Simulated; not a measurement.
# SmB6, PBEsol: a self-consistent calculation at fixed positions

Program: an electronic-structure code (development build), plane waves with its own PAW datasets. The cell matches entry 2104762 of the Crystallography Open Database, at 1.050 times its volume per atom.

## Input

Lengths are in Å, energies in eV and positions fractional. Keys for the starting density, mixing and convergence are left out.

```yaml
crystal:
  lattice:
    - [4.19994345, 0.0, 0.0]
    - [0.0, 4.19994345, 0.0]
    - [0.0, 0.0, 4.19994345]
  atoms:
    - { symbol: Sm, position: [0.5, 0.5, 0.5] }
    - { symbol: B, position: [0.0, 0.0, 0.2994] }
    - { symbol: B, position: [0.0, 0.0, 0.7006] }
    - { symbol: B, position: [0.2994, 0.0, 0.0] }
    - { symbol: B, position: [0.7006, 0.0, 0.0] }
    - { symbol: B, position: [0.0, 0.2994, 0.0] }
    - { symbol: B, position: [0.0, 0.7006, 0.0] }
kpoints:
  mp_grid: { grid: [4, 4, 4], shift: [0.0, 0.0, 0.0] }
magnetization:
  spin_polarized: false
scf:
  occupations: { method: fermi_dirac, width: 0.0127 }
  lower_state_search: "off"
hamiltonian:
  pseudopotentials: { kind: paw }
  xc: pbesol
basis:
  ecutwfc: 420
```

## Result

- Free energy: -9059.1789 eV per cell, -1294.1684 eV per atom (its zero depends on the PAW datasets)
- Energy extrapolated to zero smearing: -9059.1614 eV per cell
- Valence electrons: 34
- k-points at the start of the run: 10
- Spin: not polarised

Electrons near each atom are the smooth valence density's integral over a sphere (radii in Å: Sm 1.40, B 1.15). The spheres may overlap, only waves up to 11 Å⁻¹ are summed, and the values aren't ionic charges.

| Atom | Electrons |
|---|---|
| Sm 1 | 13.61 |
| B 2 | 3.47 |
| B 3 | 3.47 |
| B 4 | 3.47 |
| B 5 | 3.47 |
| B 6 | 3.47 |
| B 7 | 3.47 |

Long-wave Fourier components of the smooth valence density, as its integral over the cell times exp(-iG·r), in electrons:

| h k l | d, Å | Re | Im |
|---|---|---|---|
| 0 0 1 | 4.200 | -4.28 | 0.00 |
| 0 1 0 | 4.200 | -4.28 | 0.00 |
| 1 0 0 | 4.200 | -4.28 | 0.00 |
| 0 1 1 | 2.970 | 9.61 | 0.00 |
| 0 1 -1 | 2.970 | 9.61 | 0.00 |
| 1 0 1 | 2.970 | 9.61 | 0.00 |
| 1 0 -1 | 2.970 | 9.61 | 0.00 |
| 1 1 0 | 2.970 | 9.61 | 0.00 |
| 1 -1 0 | 2.970 | 9.61 | 0.00 |
| 1 1 1 | 2.425 | -8.64 | 0.00 |
| 1 1 -1 | 2.425 | -8.64 | 0.00 |
| 1 -1 1 | 2.425 | -8.64 | 0.00 |
| 1 -1 -1 | 2.425 | -8.64 | 0.00 |
| 0 0 2 | 2.100 | 7.07 | 0.00 |

This state isn't known to be the ground state.
